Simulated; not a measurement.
# AgF5Cu, PBE +U: a self-consistent calculation at fixed positions

Program: an electronic-structure code (development build), plane waves with its own PAW datasets. The cell is a known structure type with other elements put in, then strained and with its atoms displaced. It was generated, and needn't be a real material.

## Input

Lengths are in Å, energies in eV and positions fractional. Keys for the starting density, mixing and convergence are left out.

```yaml
crystal:
  lattice:
    - [5.442985, 0.038997, -0.016819]
    - [0.066682, 4.730667, 0.068031]
    - [-0.574174, -1.017744, 3.409736]
  symmetry: { detect: false, time_reversal: true }
  atoms:
    - { symbol: Ag, position: [0.00047, 0.00396, 0.007528] }
    - { symbol: F, position: [0.134845, 0.273933, 0.796305] }
    - { symbol: F, position: [0.861747, 0.735475, 0.19323] }
    - { symbol: F, position: [0.492061, 0.500732, 0.489884] }
    - { symbol: F, position: [0.688719, 0.143743, 0.885046] }
    - { symbol: F, position: [0.318442, 0.850849, 0.115123] }
    - { symbol: Cu, position: [0.497844, 0.501988, 0.009055], spin: 1.0 }
kpoints:
  mp_grid: { grid: [4, 4, 5], shift: [0.0, 0.5, 0.5] }
magnetization:
  spin_polarized: true
scf:
  occupations: { method: cold, width: 0.065 }
  lower_state_search: "off"
hamiltonian:
  pseudopotentials: { kind: paw }
  xc: pbe
  hubbard:
    projectors: all-electron-ortho-atomic
    sites:
      - { l: p, u_eff: 0.0, site: 1 }
      - { l: p, u_eff: 0.0, site: 2 }
      - { l: p, u_eff: 0.0, site: 3 }
      - { l: p, u_eff: 0.0, site: 4 }
      - { l: p, u_eff: 0.0, site: 5 }
      - { l: d, u_eff: 3.1, site: 6 }
    v: [{ species: [Cu, F], l: [d, p], v: 0.23, r_cut: 2.088 }]
basis:
  ecutwfc: 420
```

## Result

- Free energy: -18251.0237 eV per cell, -2607.2891 eV per atom (its zero depends on the PAW datasets)
- Energy extrapolated to zero smearing: -18251.0237 eV per cell
- Valence electrons: 73
- k-points at the start of the run: 40
- Spin: collinear
- Total spin moment of the cell: about 1.0 μB

Electrons near each atom are the smooth valence density's integral over a sphere (radii in Å: Ag 1.40, F 0.96, Cu 1.40). The spheres may overlap, only waves up to 11 Å⁻¹ are summed, and the values aren't ionic charges. The spin moments are the program's own, from other spheres that don't overlap.

| Atom | Electrons | Spin moment, μB |
|---|---|---|
| Ag 1 | 19.09 | 0.01 |
| F 2 | 6.72 | 0.01 |
| F 3 | 6.75 | 0.01 |
| F 4 | 6.80 | 0.09 |
| F 5 | 6.75 | 0.04 |
| F 6 | 6.75 | 0.04 |
| Cu 7 | 19.44 | 0.73 |

Long-wave Fourier components of the smooth valence density, as its integral over the cell times exp(-iG·r), in electrons:

| h k l | d, Å | Re | Im |
|---|---|---|---|
| 1 0 0 | 5.368 | -4.00 | -0.41 |
| 0 1 0 | 4.553 | -1.28 | 0.03 |
| 1 -1 0 | 3.515 | 31.3 | 1.79 |
| 1 1 0 | 3.431 | 30.4 | 0.05 |
| 0 0 1 | 3.422 | 35.0 | -1.75 |
| 0 1 -1 | 3.181 | -7.94 | -0.08 |
| 1 0 -1 | 3.129 | 1.56 | -0.51 |
| 1 1 -1 | 2.916 | 22.5 | 1.55 |
| 1 0 1 | 2.692 | 3.06 | 1.24 |
| 2 0 0 | 2.684 | 21.7 | 1.10 |
| 1 -1 1 | 2.587 | 5.84 | -1.29 |
| 0 1 1 | 2.437 | 20.0 | 0.63 |
| 2 -1 0 | 2.337 | 3.58 | -0.41 |
| 1 -1 -1 | 2.336 | 21.1 | 2.05 |

This state isn't known to be the ground state.
